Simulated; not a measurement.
# NiMn3O, PBE: a self-consistent calculation at fixed positions

Program: an electronic-structure code (development build), plane waves with its own PAW datasets. The cell is a known structure type with other elements put in, then strained and with its atoms displaced. It was generated, and needn't be a real material.

## Input

Lengths are in Å, energies in eV and positions fractional. Keys for the starting density, mixing and convergence are left out.

```yaml
crystal:
  lattice:
    - [3.759276, -0.011089, -0.002953]
    - [-0.011089, 3.772474, 0.002904]
    - [-0.002953, 0.002904, 3.736648]
  atoms:
    - { symbol: Ni, position: [0.023251, 0.002505, 0.971341] }
    - { symbol: Mn, position: [0.99823, 0.470105, 0.514695] }
    - { symbol: Mn, position: [0.501284, 0.019147, 0.5262] }
    - { symbol: Mn, position: [0.527751, 0.498081, 0.000652] }
    - { symbol: O, position: [0.478807, 0.470819, 0.549477] }
kpoints:
  mp_grid: { grid: [5, 5, 5], shift: [0.0, 0.0, 0.5] }
magnetization:
  spin_polarized: false
scf:
  occupations: { method: fermi_dirac, width: 0.0115 }
  lower_state_search: "off"
hamiltonian:
  pseudopotentials: { kind: paw }
  xc: pbe
basis:
  ecutwfc: 420
```

## Result

- Free energy: -18101.3114 eV per cell, -3620.2623 eV per atom (its zero depends on the PAW datasets)
- Energy extrapolated to zero smearing: -18101.3097 eV per cell
- Valence electrons: 69
- k-points at the start of the run: 63
- Spin: not polarised

Electrons near each atom are the smooth valence density's integral over a sphere (radii in Å: Ni 1.38, Mn 1.40, O 0.95). The spheres may overlap, only waves up to 11 Å⁻¹ are summed, and the values aren't ionic charges.

| Atom | Electrons |
|---|---|
| Ni 1 | 17.78 |
| Mn 2 | 15.36 |
| Mn 3 | 15.54 |
| Mn 4 | 15.56 |
| O 5 | 6.09 |

Long-wave Fourier components of the smooth valence density, as its integral over the cell times exp(-iG·r), in electrons:

| h k l | d, Å | Re | Im |
|---|---|---|---|
| 0 1 0 | 3.772 | -1.30 | -4.90 |
| 1 0 0 | 3.759 | -1.43 | -0.54 |
| 0 0 1 | 3.737 | -1.28 | 7.11 |
| 1 -1 0 | 2.671 | 6.98 | -3.06 |
| 0 1 1 | 2.657 | 7.17 | 5.15 |
| 1 1 0 | 2.655 | 6.82 | -3.02 |
| 0 1 -1 | 2.653 | 5.95 | 1.52 |
| 1 0 -1 | 2.652 | 6.04 | -0.22 |
| 1 0 1 | 2.648 | 6.99 | 0.56 |
| 1 -1 -1 | 2.175 | 31.2 | -4.21 |
| 1 -1 1 | 2.171 | 31.8 | -2.35 |
| 1 1 -1 | 2.164 | 31.5 | -4.39 |
| 1 1 1 | 2.164 | 31.5 | -2.64 |
| 0 2 0 | 1.886 | 32.9 | 1.71 |

This state isn't known to be the ground state.
